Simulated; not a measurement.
# Cd6Lu2, HSE06: a self-consistent calculation at fixed positions

Program: an electronic-structure code (development build), plane waves with its own PAW datasets. The cell is strained, with displaced atoms. It was generated, and needn't be a real material.

## Input

Lengths are in Å, energies in eV and positions fractional. Keys for the starting density, mixing and convergence are left out.

```yaml
crystal:
  lattice:
    - [3.558137, 5.402199, 0.074752]
    - [3.532101, -5.384524, 0.007178]
    - [-0.054746, -0.030655, -4.799051]
  atoms:
    - { symbol: Cd, position: [0.298896, 0.135687, 0.776133] }
    - { symbol: Cd, position: [0.706307, 0.873791, 0.259394] }
    - { symbol: Cd, position: [0.138021, 0.33449, 0.238694] }
    - { symbol: Cd, position: [0.954043, 0.678882, 0.756139] }
    - { symbol: Lu, position: [0.338325, 0.671588, 0.843083] }
    - { symbol: Lu, position: [0.585537, 0.35137, 0.280354] }
    - { symbol: Cd, position: [0.796081, 0.178296, 0.786831] }
    - { symbol: Cd, position: [0.201071, 0.883034, 0.222669] }
kpoints:
  mp_grid: { grid: [2, 2, 3], shift: [0, 0, 0] }
magnetization:
  spin_polarized: false
scf:
  occupations: { method: fermi_dirac }
hamiltonian:
  pseudopotentials: { kind: paw }
  xc: hse06
basis:
  ecutwfc: 420
```

## Result

The hybrid ran on the mesh above. Its free energy and density were then corrected to a 3×3×4 mesh, by adding the change that a PBE run showed between the two meshes.

- Free energy: -79012.3426 eV per cell, -9876.5428 eV per atom (its zero depends on the PAW datasets)
- Valence electrons: 170
- k-points at the start of the run: 8
- Spin: not polarised

Electrons near each atom are the smooth valence density's integral over a sphere (radii in Å: Cd 1.40, Lu 1.40). The spheres may overlap, only waves up to 11 Å⁻¹ are summed, and the values aren't ionic charges.

| Atom | Electrons |
|---|---|
| Cd 1 | 18.93 |
| Cd 2 | 18.78 |
| Cd 3 | 18.86 |
| Cd 4 | 18.92 |
| Lu 5 | 22.98 |
| Lu 6 | 22.78 |
| Cd 7 | 18.78 |
| Cd 8 | 18.99 |

Long-wave Fourier components of the smooth valence density, as its integral over the cell times exp(-iG·r), in electrons:

| h k l | d, Å | Re | Im |
|---|---|---|---|
| 1 0 0 | 5.937 | -1.92 | -15.8 |
| 0 1 0 | 5.911 | 4.78 | -2.39 |
| 1 -1 0 | 5.393 | -8.13 | -7.40 |
| 0 0 1 | 4.798 | 18.0 | -3.49 |
| 1 0 -1 | 3.780 | -7.58 | -25.9 |
| 0 1 -1 | 3.748 | 11.2 | 8.67 |
| 0 1 1 | 3.703 | -9.47 | 7.21 |
| 1 0 1 | 3.685 | 7.65 | -2.08 |
| 1 -1 -1 | 3.607 | -7.52 | 31.6 |
| 1 -1 1 | 3.562 | -8.62 | -11.2 |
| 1 1 0 | 3.544 | 12.0 | 10.8 |
| 2 -1 0 | 3.213 | -13.3 | 1.16 |
| 1 -2 0 | 3.200 | 6.97 | 8.15 |
| 2 0 0 | 2.968 | -34.9 | -5.23 |

This state isn't known to be the ground state.
